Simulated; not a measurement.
# Mg8Pr4, a composed functional: a self-consistent calculation at fixed positions

Program: an electronic-structure code (development build), plane waves with its own PAW datasets. The cell is a known structure type with other elements put in, then strained and with its atoms displaced. It was generated, and needn't be a real material.

## Input

Lengths are in Å, energies in eV and positions fractional. Keys for the starting density, mixing and convergence are left out.

```yaml
crystal:
  lattice:
    - [6.401178, 0.047033, 0.076802]
    - [-3.159857, 5.747799, -0.01614]
    - [0.124435, 0.041647, 10.218317]
  atoms:
    - { symbol: Mg, position: [0.858005, 0.708207, 0.246976] }
    - { symbol: Mg, position: [0.160344, 0.837513, 0.755063] }
    - { symbol: Mg, position: [0.330718, 0.142539, 0.253108] }
    - { symbol: Mg, position: [0.177384, 0.359976, 0.754033] }
    - { symbol: Mg, position: [0.816587, 0.150179, 0.251759] }
    - { symbol: Mg, position: [0.644497, 0.839843, 0.740559] }
    - { symbol: Pr, position: [0.324175, 0.651601, 0.054785] }
    - { symbol: Pr, position: [0.660136, 0.314521, 0.559123] }
    - { symbol: Pr, position: [0.31608, 0.687646, 0.43631] }
    - { symbol: Pr, position: [0.667008, 0.328596, 0.933508] }
    - { symbol: Mg, position: [0.003182, 0.005058, 0.003258] }
    - { symbol: Mg, position: [0.98362, 0.980156, 0.497816] }
kpoints:
  mp_grid: { grid: [3, 3, 2], shift: [0.0, 0.5, 0.0] }
magnetization:
  spin_polarized: false
scf:
  occupations: { method: fermi_dirac }
  lower_state_search: "off"
hamiltonian:
  pseudopotentials: { kind: paw }
  xc: { exchange: { b88: 0.23, rpw86: 0.77 }, correlation: vwn5 }
basis:
  ecutwfc: 420
```

## Result

- Free energy: -43767.2208 eV per cell, -3647.2684 eV per atom (its zero depends on the PAW datasets)
- Energy extrapolated to zero smearing: -43766.2297 eV per cell
- Valence electrons: 132
- k-points at the start of the run: 10
- Spin: not polarised

Electrons near each atom are the smooth valence density's integral over a sphere (radii in Å: Mg 1.40, Pr 1.40). The spheres may overlap, only waves up to 11 Å⁻¹ are summed, and the values aren't ionic charges.

| Atom | Electrons |
|---|---|
| Mg 1 | 8.88 |
| Mg 2 | 8.86 |
| Mg 3 | 8.87 |
| Mg 4 | 8.86 |
| Mg 5 | 8.87 |
| Mg 6 | 8.86 |
| Pr 7 | 10.37 |
| Pr 8 | 10.37 |
| Pr 9 | 10.38 |
| Pr 10 | 10.37 |
| Mg 11 | 8.86 |
| Mg 12 | 8.87 |

Long-wave Fourier components of the smooth valence density, as its integral over the cell times exp(-iG·r), in electrons:

| h k l | d, Å | Re | Im |
|---|---|---|---|
| 0 0 1 | 10.216 | -0.11 | 0.15 |
| 0 1 0 | 5.771 | 11.7 | 2.92 |
| 1 0 0 | 5.631 | 7.07 | -1.45 |
| 1 -1 0 | 5.563 | 2.31 | 0.01 |
| 0 0 2 | 5.108 | -7.61 | 1.45 |
| 0 1 1 | 5.041 | -3.90 | -6.48 |
| 0 1 -1 | 5.008 | -1.80 | 3.16 |
| 1 0 1 | 4.984 | 3.81 | -4.38 |
| 1 -1 1 | 4.921 | -2.33 | -0.42 |
| 1 0 -1 | 4.880 | -2.54 | 1.08 |
| 1 -1 -1 | 4.851 | 6.60 | 2.75 |
| 0 1 2 | 3.840 | -4.41 | -1.71 |
| 1 0 2 | 3.831 | 0.51 | 1.39 |
| 0 1 -2 | 3.810 | -5.26 | -1.39 |

This state isn't known to be the ground state.
